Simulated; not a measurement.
# HfNiSnF6CrHg, a composed functional: a self-consistent calculation at fixed positions

Program: an electronic-structure code (development build), plane waves with its own PAW datasets. The cell is a stack of two films. It was generated, and needn't be a real material.

## Input

Lengths are in Å, energies in eV and positions fractional. Keys for the starting density, mixing and convergence are left out.

```yaml
crystal:
  lattice:
    - [4.804428, -0.020169, 0.002648]
    - [2.420833, -4.397325, 0.03292]
    - [0.004758, -0.061497, 8.622382]
  atoms:
    - { symbol: Hf, position: [0.816304, 0.644123, 0.19469] }
    - { symbol: Ni, position: [0.143006, 0.007909, 0.04315], spin: 2.0 }
    - { symbol: Sn, position: [0.140997, 0.019931, 0.304473] }
    - { symbol: F, position: [0.611068, 0.406701, 0.760875] }
    - { symbol: F, position: [0.063806, 0.51384, 0.524765] }
    - { symbol: F, position: [0.469053, 0.598431, 0.368372] }
    - { symbol: F, position: [0.980956, 0.953804, 0.46163] }
    - { symbol: F, position: [0.49274, 0.908761, 0.673564] }
    - { symbol: F, position: [0.035443, 0.794702, 0.813743] }
    - { symbol: Cr, position: [0.283484, 0.656168, 0.621006], spin: 3.0 }
    - { symbol: Hg, position: [0.559279, 0.06344, 0.944804] }
kpoints:
  mp_grid: { grid: [4, 4, 2], shift: [0.0, 0.0, 0.0] }
magnetization:
  spin_polarized: true
scf:
  occupations: { method: fermi_dirac, width: 0.0307 }
hamiltonian:
  pseudopotentials: { kind: paw }
  xc: { exchange: r2scan, correlation: pbe }
basis:
  ecutwfc: 500
```

## Result

- Free energy: -49676.9699 eV per cell, -4516.0882 eV per atom (its zero depends on the PAW datasets)
- Energy extrapolated to zero smearing: -49676.9688 eV per cell
- Valence electrons: 134
- k-points at the start of the run: 20
- Spin: collinear
- Total spin moment of the cell: about 4.0 μB

Electrons near each atom are the smooth valence density's integral over a sphere (radii in Å: Hf 1.40, Ni 1.38, Sn 1.40, F 0.96, Cr 1.40, Hg 1.40). The spheres may overlap, only waves up to 11 Å⁻¹ are summed, and the values aren't ionic charges. The spin moments are the program's own, from other spheres that don't overlap.

| Atom | Electrons | Spin moment, μB |
|---|---|---|
| Hf 1 | 23.67 | 0.11 |
| Ni 2 | 17.69 | 0.57 |
| Sn 3 | 13.51 | 0.00 |
| F 4 | 6.74 | 0.01 |
| F 5 | 6.81 | 0.04 |
| F 6 | 6.80 | 0.02 |
| F 7 | 7.02 | 0.01 |
| F 8 | 6.71 | 0.01 |
| F 9 | 6.73 | 0.00 |
| Cr 10 | 13.98 | 2.26 |
| Hg 11 | 18.62 | 0.01 |

Long-wave Fourier components of the smooth valence density, as its integral over the cell times exp(-iG·r), in electrons:

| h k l | d, Å | Re | Im |
|---|---|---|---|
| 0 0 1 | 8.622 | 10.8 | -10.6 |
| 0 1 0 | 4.387 | 18.0 | 29.2 |
| 0 0 2 | 4.311 | -1.55 | -9.00 |
| 1 1 0 | 4.229 | 3.21 | -7.61 |
| 1 0 0 | 4.199 | 8.50 | -6.84 |
| 0 1 1 | 3.933 | 33.1 | -9.68 |
| 0 1 -1 | 3.887 | 19.0 | -11.8 |
| 1 1 1 | 3.809 | -40.9 | 8.30 |
| 1 1 -1 | 3.785 | 7.80 | -15.6 |
| 1 0 -1 | 3.784 | -13.3 | 34.6 |
| 1 0 1 | 3.766 | 4.88 | -10.7 |
| 0 1 2 | 3.097 | 38.6 | -1.01 |
| 0 1 -2 | 3.053 | 7.76 | -28.0 |
| 1 1 2 | 3.031 | -5.96 | 20.3 |

This state isn't known to be the ground state.
